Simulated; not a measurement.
# Lu2I2O2, r2SCAN: a self-consistent calculation at fixed positions

Program: an electronic-structure code (development build), plane waves with its own PAW datasets. The cell is a known structure type with other elements put in, then strained and with its atoms displaced. It was generated, and needn't be a real material.

## Input

Lengths are in Å, energies in eV and positions fractional. Keys for the starting density, mixing and convergence are left out.

```yaml
crystal:
  lattice:
    - [3.860177, 0.013278, 0.012911]
    - [0.013278, 3.89769, -0.021187]
    - [0.028651, -0.047015, 8.663256]
  atoms:
    - { symbol: Lu, position: [0.736315, 0.763243, 0.336111] }
    - { symbol: Lu, position: [0.189231, 0.226723, 0.596217] }
    - { symbol: I, position: [0.287774, 0.308249, 0.184388] }
    - { symbol: I, position: [0.716189, 0.818072, 0.819465] }
    - { symbol: O, position: [0.755214, 0.336267, 0.473609] }
    - { symbol: O, position: [0.23437, 0.68862, 0.510228] }
kpoints:
  mp_grid: { grid: [5, 5, 2], shift: [0.5, 0.5, 0.0] }
magnetization:
  spin_polarized: false
scf:
  occupations: { method: fermi_dirac }
  lower_state_search: "off"
hamiltonian:
  pseudopotentials: { kind: paw }
  xc: r2scan
basis:
  ecutwfc: 500
```

## Result

- Free energy: -45690.0373 eV per cell, -7615.0062 eV per atom (its zero depends on the PAW datasets)
- Energy extrapolated to zero smearing: -45690.0373 eV per cell
- Valence electrons: 96
- k-points at the start of the run: 26
- Spin: not polarised

Electrons near each atom are the smooth valence density's integral over a sphere (radii in Å: Lu 1.40, I 1.40, O 0.95). The spheres may overlap, only waves up to 11 Å⁻¹ are summed, and the values aren't ionic charges.

| Atom | Electrons |
|---|---|
| Lu 1 | 22.97 |
| Lu 2 | 23.27 |
| I 3 | 15.27 |
| I 4 | 15.17 |
| O 5 | 5.82 |
| O 6 | 5.81 |

Long-wave Fourier components of the smooth valence density, as its integral over the cell times exp(-iG·r), in electrons:

| h k l | d, Å | Re | Im |
|---|---|---|---|
| 0 0 1 | 8.663 | -30.1 | -7.40 |
| 0 0 2 | 4.331 | -8.98 | 0.54 |
| 0 1 0 | 3.897 | 0.54 | 0.22 |
| 1 0 0 | 3.860 | 0.79 | 1.41 |
| 0 1 -1 | 3.569 | -4.21 | -3.42 |
| 0 1 1 | 3.540 | 7.77 | 14.1 |
| 1 0 1 | 3.535 | -1.24 | 10.7 |
| 1 0 -1 | 3.517 | -14.1 | -0.62 |
| 0 1 -2 | 2.913 | 38.5 | -17.0 |
| 1 0 2 | 2.891 | -39.4 | -20.3 |
| 0 0 3 | 2.888 | -6.03 | 15.0 |
| 0 1 2 | 2.882 | -45.9 | -8.74 |
| 1 0 -2 | 2.872 | 52.1 | -6.26 |
| 1 1 0 | 2.752 | -39.7 | -1.35 |

This state isn't known to be the ground state.
